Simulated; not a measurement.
# Ge2Lu, r2SCAN: a self-consistent calculation at fixed positions

Program: an electronic-structure code (development build), plane waves with its own PAW datasets. The cell is a known structure type with other elements put in, at an estimated volume. It was generated, and needn't be a real material.

## Input

Lengths are in Å, energies in eV and positions fractional. Keys for the starting density, mixing and convergence are left out.

```yaml
crystal:
  lattice:
    - [4.450131, 0.0, 0.0]
    - [-2.225066, 3.853927, 0.0]
    - [0.0, 0.0, 4.220931]
  atoms:
    - { symbol: Ge, position: [0.3333, 0.6667, 0.5] }
    - { symbol: Ge, position: [0.6666, 0.3333, 0.5] }
    - { symbol: Lu, position: [0.0, 0.0, 0.0] }
kpoints:
  mp_grid: { grid: [5, 5, 4], shift: [0.0, 0.0, 0.0] }
magnetization:
  spin_polarized: false
scf:
  occupations: { method: fermi_dirac }
  lower_state_search: "off"
hamiltonian:
  pseudopotentials: { kind: paw }
  xc: r2scan
basis:
  ecutwfc: 500
```

## Result

- Free energy: -23350.1533 eV per cell, -7783.3844 eV per atom (its zero depends on the PAW datasets)
- Energy extrapolated to zero smearing: -23350.1280 eV per cell
- Valence electrons: 53
- k-points at the start of the run: 27
- Spin: not polarised

Electrons near each atom are the smooth valence density's integral over a sphere (radii in Å: Ge 1.40, Lu 1.40). The spheres may overlap, only waves up to 11 Å⁻¹ are summed, and the values aren't ionic charges.

| Atom | Electrons |
|---|---|
| Ge 1 | 12.97 |
| Ge 2 | 12.97 |
| Lu 3 | 22.65 |

Long-wave Fourier components of the smooth valence density, as its integral over the cell times exp(-iG·r), in electrons:

| h k l | d, Å | Re | Im |
|---|---|---|---|
| 0 0 1 | 4.221 | -2.65 | 0.00 |
| 0 1 0 | 3.854 | 8.35 | 0.00 |
| 1 -1 0 | 3.854 | 8.34 | 0.00 |
| 1 0 0 | 3.854 | 8.34 | 0.00 |
| 0 1 1 | 2.846 | 25.9 | 0.00 |
| 0 1 -1 | 2.846 | 25.9 | 0.00 |
| 1 -1 1 | 2.846 | 25.9 | 0.00 |
| 1 -1 -1 | 2.846 | 25.9 | 0.00 |
| 1 0 1 | 2.846 | 25.9 | 0.00 |
| 1 0 -1 | 2.846 | 25.9 | 0.00 |
| 1 1 0 | 2.225 | 29.8 | 0.00 |
| 1 -2 0 | 2.225 | 29.8 | 0.00 |
| 2 -1 0 | 2.225 | 29.8 | 0.01 |
| 0 0 2 | 2.111 | 28.3 | 0.00 |

This state isn't known to be the ground state.
